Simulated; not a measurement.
# Cs2SnCl6, PBE: a self-consistent calculation at fixed positions

Program: an electronic-structure code (development build), plane waves with its own PAW datasets. The cell is a known structure type with other elements put in, then strained and with its atoms displaced. It was generated, and needn't be a real material.

## Input

Lengths are in Å, energies in eV and positions fractional. Keys for the starting density, mixing and convergence are left out.

```yaml
crystal:
  lattice:
    - [-0.165825, 5.054494, 4.97215]
    - [5.075043, -0.128604, 4.934929]
    - [5.067748, 5.009979, -0.12131]
  atoms:
    - { symbol: Cs, position: [0.235183, 0.230655, 0.277263] }
    - { symbol: Cs, position: [0.727698, 0.744205, 0.766454] }
    - { symbol: Sn, position: [0.99463, 0.030266, 0.974443] }
    - { symbol: Cl, position: [0.789862, 0.216077, 0.224065] }
    - { symbol: Cl, position: [0.204267, 0.738644, 0.230231] }
    - { symbol: Cl, position: [0.193432, 0.807333, 0.781862] }
    - { symbol: Cl, position: [0.750138, 0.223835, 0.792246] }
    - { symbol: Cl, position: [0.197056, 0.284641, 0.760486] }
    - { symbol: Cl, position: [0.736084, 0.797258, 0.237477] }
kpoints:
  mp_grid: { grid: [3, 3, 3], shift: [0.5, 0.5, 0.5] }
magnetization:
  spin_polarized: false
scf:
  occupations: { method: fermi_dirac }
  lower_state_search: "off"
hamiltonian:
  pseudopotentials: { kind: paw }
  xc: pbe
basis:
  ecutwfc: 420
```

## Result

- Free energy: -23854.0250 eV per cell, -2650.4472 eV per atom (its zero depends on the PAW datasets)
- Energy extrapolated to zero smearing: -23854.0250 eV per cell
- Valence electrons: 74
- k-points at the start of the run: 14
- Spin: not polarised

Electrons near each atom are the smooth valence density's integral over a sphere (radii in Å: Cs 1.40, Sn 1.40, Cl 1.28). The spheres may overlap, only waves up to 11 Å⁻¹ are summed, and the values aren't ionic charges.

| Atom | Electrons |
|---|---|
| Cs 1 | 6.70 |
| Cs 2 | 6.70 |
| Sn 3 | 12.96 |
| Cl 4 | 6.35 |
| Cl 5 | 6.28 |
| Cl 6 | 6.42 |
| Cl 7 | 6.39 |
| Cl 8 | 6.31 |
| Cl 9 | 6.28 |

Long-wave Fourier components of the smooth valence density, as the integral over the cell of the density times exp(-iG·r), in electrons:

| h k l | d, Å | Re | Im |
|---|---|---|---|
| 1 0 0 | 5.966 | 18.0 | 1.17 |
| 0 1 0 | 5.910 | 16.3 | -2.35 |
| 0 0 1 | 5.902 | 16.3 | 1.53 |
| 1 1 1 | 5.715 | 18.0 | 0.59 |
| 0 1 1 | 5.150 | 11.3 | -0.97 |
| 1 0 1 | 5.094 | 10.5 | 4.40 |
| 1 1 0 | 5.012 | 10.1 | -0.88 |
| 1 -1 0 | 3.685 | 9.31 | 5.27 |
| 1 0 -1 | 3.650 | 9.54 | 0.45 |
| 0 1 -1 | 3.604 | 8.42 | -1.24 |
| 1 1 2 | 3.561 | 9.96 | 0.15 |
| 2 1 1 | 3.542 | 9.74 | -2.14 |
| 1 2 1 | 3.536 | 8.91 | 5.33 |
| 1 -1 -1 | 3.147 | 4.29 | 0.35 |

This state isn't known to be the ground state.
